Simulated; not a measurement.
# N2SiF5, a composed functional: a self-consistent calculation at fixed positions

Program: an electronic-structure code (development build), plane waves with its own PAW datasets. The cell is a crystal's, with a point defect. It was generated, and needn't be a real material.

## Input

Lengths are in Å, energies in eV and positions fractional. Keys for the starting density, mixing and convergence are left out.

```yaml
crystal:
  lattice:
    - [2.968777, 5.180814, -0.037964]
    - [-2.973384, 5.183474, -0.022956]
    - [-0.012445, -0.029164, 4.880106]
  atoms:
    - { symbol: "N", position: [0.321049, 0.340384, 0.326683] }
    - { symbol: "N", position: [0.662625, 0.674083, 0.672271] }
    - { symbol: Si, position: [0.992108, 0.021144, 0.029765] }
    - { symbol: F, position: [0.159022, 0.701011, 0.791925] }
    - { symbol: F, position: [0.708337, 0.148191, 0.808022] }
    - { symbol: F, position: [0.858153, 0.312394, 0.198293] }
    - { symbol: F, position: [0.26387, 0.857365, 0.230255] }
    - { symbol: F, position: [0.839126, 0.867995, 0.212903] }
kpoints:
  mp_grid: { grid: [4, 4, 4], shift: [0.5, 0.0, 0.5] }
magnetization:
  spin_polarized: false
scf:
  occupations: { method: fermi_dirac }
  lower_state_search: "off"
hamiltonian:
  pseudopotentials: { kind: paw }
  xc: { exchange: r2scan, correlation: pbesol }
total_charge: 1
basis:
  ecutwfc: 500
```

## Result

- Free energy: -5448.1322 eV per cell, -681.0165 eV per atom (its zero depends on the PAW datasets)
- Energy extrapolated to zero smearing: -5447.8422 eV per cell
- Valence electrons: 48
- k-points at the start of the run: 32
- Spin: not polarised

Electrons near each atom are the smooth valence density's integral over a sphere (radii in Å: N 1.02, Si 1.40, F 0.96). The spheres may overlap, only waves up to 11 Å⁻¹ are summed, and the values aren't ionic charges.

| Atom | Electrons |
|---|---|
| N 1 | 3.71 |
| N 2 | 3.71 |
| Si 3 | 4.98 |
| F 4 | 6.54 |
| F 5 | 6.64 |
| F 6 | 6.70 |
| F 7 | 6.71 |
| F 8 | 6.63 |

Long-wave Fourier components of the smooth valence density, as its integral over the cell times exp(-iG·r), in electrons:

| h k l | d, Å | Re | Im |
|---|---|---|---|
| 1 1 0 | 5.182 | 12.2 | 6.03 |
| 0 1 0 | 5.157 | 5.89 | 4.77 |
| 1 0 0 | 5.153 | 7.01 | 4.86 |
| 0 0 1 | 4.880 | 6.59 | -7.00 |
| 1 1 -1 | 3.574 | 13.3 | 0.65 |
| 1 0 -1 | 3.562 | 6.92 | 7.78 |
| 0 1 -1 | 3.547 | 6.40 | 3.32 |
| 0 1 1 | 3.542 | 1.53 | -4.41 |
| 1 1 1 | 3.532 | -1.26 | 3.38 |
| 1 0 1 | 3.525 | 2.28 | -2.12 |
| 1 2 0 | 2.988 | 2.18 | 4.17 |
| 2 1 0 | 2.985 | 3.05 | -1.09 |
| 1 -1 0 | 2.971 | -8.26 | 0.83 |
| 2 2 0 | 2.591 | -10.6 | -1.76 |

This state isn't known to be the ground state.
